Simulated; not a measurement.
# O2AgNi, a composed functional: a self-consistent calculation at fixed positions

Program: an electronic-structure code (development build), plane waves with its own PAW datasets. The cell is a crystal's, with a point defect. It was generated, and needn't be a real material.

## Input

Lengths are in Å, energies in eV and positions fractional. Keys for the starting density, mixing and convergence are left out.

```yaml
crystal:
  lattice:
    - [2.933157, 0.084804, -0.012327]
    - [-1.393136, 2.544844, 0.027616]
    - [-0.074646, -1.673217, 5.937348]
  atoms:
    - { symbol: O, position: [0.506997, 0.999592, 0.498436] }
    - { symbol: Ag, position: [0.005524, 0.998609, 0.007456] }
    - { symbol: O, position: [0.131364, 0.247084, 0.349157] }
    - { symbol: Ni, position: [0.887832, 0.765422, 0.65385], spin: 2.0 }
kpoints:
  mp_grid: { grid: [7, 7, 3], shift: [0, 0, 0] }
magnetization:
  spin_polarized: true
scf:
  occupations: { method: cold, width: 0.0126 }
hamiltonian:
  pseudopotentials: { kind: paw }
  xc: { exchange: pbesol, correlation: pbesol, exx: { coeff: 0.376 } }
basis:
  ecutwfc: 420
```

## Result

- Free energy: -14490.6949 eV per cell, -3622.6737 eV per atom (its zero depends on the PAW datasets)
- Energy extrapolated to zero smearing: -14490.6949 eV per cell
- Valence electrons: 49
- k-points at the start of the run: 74
- Spin: collinear
- Total spin moment of the cell: about -0.6 μB

Electrons near each atom are the smooth valence density's integral over a sphere (radii in Å: O 0.95, Ag 1.40, Ni 1.38). The spheres may overlap, only waves up to 11 Å⁻¹ are summed, and the values aren't ionic charges. The spin moments are the program's own, from other spheres that don't overlap.

| Atom | Electrons | Spin moment, μB |
|---|---|---|
| O 1 | 5.67 | -0.51 |
| Ag 2 | 18.46 | -0.03 |
| O 3 | 5.36 | -1.38 |
| Ni 4 | 18.15 | 1.53 |

Long-wave Fourier components of the smooth valence density, as its integral over the cell times exp(-iG·r), in electrons:

| h k l | d, Å | Re | Im |
|---|---|---|---|
| 0 0 1 | 5.951 | -1.23 | 8.26 |
| 0 0 2 | 2.975 | 10.8 | -9.48 |
| 1 0 0 | 2.586 | 19.4 | 5.07 |
| 0 1 -1 | 2.551 | 19.6 | -5.09 |
| 1 0 -1 | 2.508 | 16.7 | -8.64 |
| 0 1 0 | 2.493 | 15.9 | 8.55 |
| 1 -1 0 | 2.470 | 18.4 | -6.28 |
| 1 -1 1 | 2.387 | 16.4 | 7.10 |
| 1 0 1 | 2.256 | -1.25 | 1.65 |
| 0 1 -2 | 2.220 | -1.17 | -1.08 |
| 1 -1 -1 | 2.188 | -1.44 | -1.69 |
| 0 1 1 | 2.111 | -6.33 | -3.85 |
| 1 0 -2 | 2.108 | -6.59 | 4.67 |
| 1 -1 2 | 2.026 | -6.75 | -4.04 |

This state isn't known to be the ground state.
